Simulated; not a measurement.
# CH4, PBE: a self-consistent calculation at fixed positions

Program: an electronic-structure code (development build), plane waves with its own PAW datasets. The system is an isolated atom, molecule or cluster in a periodic box.

## Input

Lengths are in Å, energies in eV and positions fractional. Keys for the starting density, mixing and convergence are left out.

```yaml
crystal:
  lattice:
    - [12.799776, 0.0, 0.0]
    - [0.0, 13.017729, 0.0]
    - [0.0, 0.0, 13.048518]
  atoms:
    - { symbol: C, position: [0.510041348, 0.506913647, 0.506648532] }
    - { symbol: H, position: [0.557991884, 0.565392334, 0.518900459] }
    - { symbol: H, position: [0.476727252, 0.504111189, 0.433582154] }
    - { symbol: H, position: [0.442008116, 0.516434615, 0.566417846] }
    - { symbol: H, position: [0.545365666, 0.434607666, 0.522135727] }
kpoints:
  mp_grid: { grid: [1, 1, 1], shift: [0.0, 0.0, 0.0] }
magnetization:
  spin_polarized: false
scf:
  occupations: { method: fixed }
  lower_state_search: "off"
hamiltonian:
  pseudopotentials: { kind: paw }
  xc: pbe
basis:
  ecutwfc: 420
```

## Result

- Free energy: -315.3300 eV per cell, -63.0660 eV per atom (its zero depends on the PAW datasets)
- Valence electrons: 8
- k-points at the start of the run: 1
- Spin: not polarised

Electrons near each atom are the smooth valence density's integral over a sphere (radii in Å: C 1.06, H 0.66). The spheres may overlap, only waves up to 11 Å⁻¹ are summed, and the values aren't ionic charges.

| Atom | Electrons |
|---|---|
| C 1 | 4.71 |
| H 2 | 1.01 |
| H 3 | 0.93 |
| H 4 | 0.78 |
| H 5 | 0.90 |

Long-wave Fourier components of the smooth valence density, as its integral over the cell times exp(-iG·r), in electrons:

| h k l | d, Å | Re | Im |
|---|---|---|---|
| 0 0 1 | 13.049 | -7.62 | 0.41 |
| 0 1 0 | 13.018 | -7.63 | 0.29 |
| 1 0 0 | 12.800 | -7.61 | 0.37 |
| 0 1 1 | 9.216 | 7.24 | -0.66 |
| 0 1 -1 | 9.216 | 7.29 | 0.10 |
| 1 0 1 | 9.137 | 7.24 | -0.77 |
| 1 0 -1 | 9.137 | 7.25 | -0.02 |
| 1 1 0 | 9.127 | 7.26 | -0.59 |
| 1 -1 0 | 9.127 | 7.26 | -0.05 |
| 1 1 1 | 7.479 | -6.90 | 0.95 |
| 1 1 -1 | 7.479 | -6.93 | 0.25 |
| 1 -1 1 | 7.479 | -6.94 | 0.42 |
| 1 -1 -1 | 7.479 | -6.89 | -0.25 |
| 0 0 2 | 6.524 | 6.58 | -0.76 |

This state isn't known to be the ground state.
